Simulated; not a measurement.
# SnMn3N, ωPBEh: a self-consistent calculation at fixed positions

Program: an electronic-structure code (development build), plane waves with its own PAW datasets. The cell matches entry 1009050 of the Crystallography Open Database, at 1.020 times its volume per atom.

## Input

Lengths are in Å, energies in eV and positions fractional. Keys for the starting density, mixing and convergence are left out.

```yaml
crystal:
  lattice:
    - [4.087356, 0.0, 0.0]
    - [0.0, 4.087356, 0.0]
    - [0.0, 0.0, 4.087356]
  atoms:
    - { symbol: Sn, position: [0.0, 0.0, 0.0] }
    - { symbol: Mn, position: [0.0, 0.5, 0.5], spin: 4.5 }
    - { symbol: Mn, position: [0.5, 0.0, 0.5], spin: 4.5 }
    - { symbol: Mn, position: [0.5, 0.5, 0.0], spin: 4.5 }
    - { symbol: "N", position: [0.5, 0.5, 0.5] }
kpoints:
  mp_grid: { grid: [3, 3, 3], shift: [0, 0, 0] }
magnetization:
  spin_polarized: true
scf:
  occupations: { method: fermi_dirac }
hamiltonian:
  pseudopotentials: { kind: paw }
  xc: wpbeh
basis:
  ecutwfc: 420
```

## Result

The hybrid ran on the mesh above. Its free energy and density were then corrected to a 5×5×5 mesh, by adding the change that a PBE run showed between the two meshes.

- Free energy: -18106.2286 eV per cell, -3621.2457 eV per atom (its zero depends on the PAW datasets)
- Valence electrons: 64
- Spin: collinear
- Total spin moment of the cell: about 4.1 μB

Electrons near each atom are the smooth valence density's integral over a sphere (radii in Å: Sn 1.40, Mn 1.40, N 1.02). The spheres may overlap, only waves up to 11 Å⁻¹ are summed, and the values aren't ionic charges. The spin moments are the program's own, from other spheres that don't overlap.

| Atom | Electrons | Spin moment, μB |
|---|---|---|
| Sn 1 | 12.52 | -0.06 |
| Mn 2 | 14.58 | -3.48 |
| Mn 3 | 14.53 | 3.56 |
| Mn 4 | 14.53 | 3.56 |
| N 5 | 5.08 | -0.01 |

Long-wave Fourier components of the smooth valence density, as its integral over the cell times exp(-iG·r), in electrons:

| h k l | d, Å | Re | Im |
|---|---|---|---|
| 0 0 1 | 4.087 | -5.94 | 0.00 |
| 0 1 0 | 4.087 | -5.94 | 0.00 |
| 1 0 0 | 4.087 | -5.84 | 0.00 |
| 0 1 1 | 2.890 | 1.10 | 0.00 |
| 0 1 -1 | 2.890 | 1.10 | 0.00 |
| 1 0 1 | 2.890 | 1.09 | 0.00 |
| 1 0 -1 | 2.890 | 1.09 | 0.00 |
| 1 1 0 | 2.890 | 1.09 | 0.00 |
| 1 -1 0 | 2.890 | 1.09 | 0.00 |
| 1 1 1 | 2.360 | 29.9 | 0.00 |
| 1 1 -1 | 2.360 | 29.9 | 0.00 |
| 1 -1 1 | 2.360 | 29.9 | 0.00 |
| 1 -1 -1 | 2.360 | 29.9 | 0.00 |
| 0 0 2 | 2.044 | 30.6 | 0.00 |

This state isn't known to be the ground state.
